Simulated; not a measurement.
# Ag2Be4, LDA with spin-orbit coupling: a self-consistent calculation at fixed positions

Program: an electronic-structure code (development build), plane waves with its own PAW datasets. The cell is a known structure type with other elements put in, at an estimated volume, with no exact symmetry. It was generated, and needn't be a real material.

## Input

Lengths are in Å, energies in eV and positions fractional. Keys for the starting density, mixing and convergence are left out.

```yaml
crystal:
  lattice:
    - [0.01892507, 3.12261262, 3.22758563]
    - [3.05464811, 0.05847036, 3.18804134]
    - [3.13536862, 3.16378883, -0.02225114]
  atoms:
    - { symbol: Ag, position: [0.06121, 0.928878, 0.020801] }
    - { symbol: Ag, position: [0.22866, 0.226607, 0.275723] }
    - { symbol: Be, position: [0.60053, 0.680999, 0.589787] }
    - { symbol: Be, position: [0.165086, 0.596489, 0.61543] }
    - { symbol: Be, position: [0.681989, 0.591155, 0.084881] }
    - { symbol: Be, position: [0.587687, 0.173959, 0.527829] }
kpoints:
  mp_grid: { grid: [5, 5, 5], shift: [0.5, 0.0, 0.0] }
magnetization:
  noncollinear: true
  spin_orbit: true
scf:
  occupations: { method: fermi_dirac }
hamiltonian:
  pseudopotentials: { kind: paw_fr }
  xc: lda
basis:
  ecutwfc: 420
```

## Result

- Free energy: -15272.5064 eV per cell, -2545.4177 eV per atom (its zero depends on the PAW datasets)
- Energy extrapolated to zero smearing: -15272.4939 eV per cell
- Valence electrons: 46
- k-points at the start of the run: 63
- Spin: spinor wavefunctions, with every site's spin moment under 0.01 μB

Electrons near each atom are the smooth valence density's integral over a sphere (radii in Å: Ag 1.40, Be 1.31). The spheres may overlap, only waves up to 11 Å⁻¹ are summed, and the values aren't ionic charges.

| Atom | Electrons |
|---|---|
| Ag 1 | 18.51 |
| Ag 2 | 18.55 |
| Be 3 | 2.37 |
| Be 4 | 2.34 |
| Be 5 | 2.26 |
| Be 6 | 2.48 |

Long-wave Fourier components of the smooth valence density, as its integral over the cell times exp(-iG·r), in electrons:

| h k l | d, Å | Re | Im |
|---|---|---|---|
| 0 0 1 | 3.680 | 10.2 | -15.2 |
| 1 1 1 | 3.646 | 11.7 | 11.5 |
| 1 0 0 | 3.613 | 13.6 | -18.3 |
| 0 1 0 | 3.554 | 13.3 | -6.83 |
| 1 1 0 | 3.218 | 0.37 | -2.80 |
| 1 0 1 | 3.113 | -0.63 | -5.74 |
| 0 1 1 | 3.084 | -1.07 | 4.12 |
| 1 0 -1 | 2.249 | 18.6 | 0.48 |
| 2 1 1 | 2.244 | 17.9 | -1.67 |
| 0 1 -1 | 2.231 | 17.2 | 8.16 |
| 1 1 2 | 2.227 | 18.7 | -2.18 |
| 1 2 1 | 2.205 | 17.9 | 6.11 |
| 1 -1 0 | 2.156 | 15.3 | -6.88 |
| 1 1 -1 | 1.941 | 11.2 | -5.64 |

This state isn't known to be the ground state.
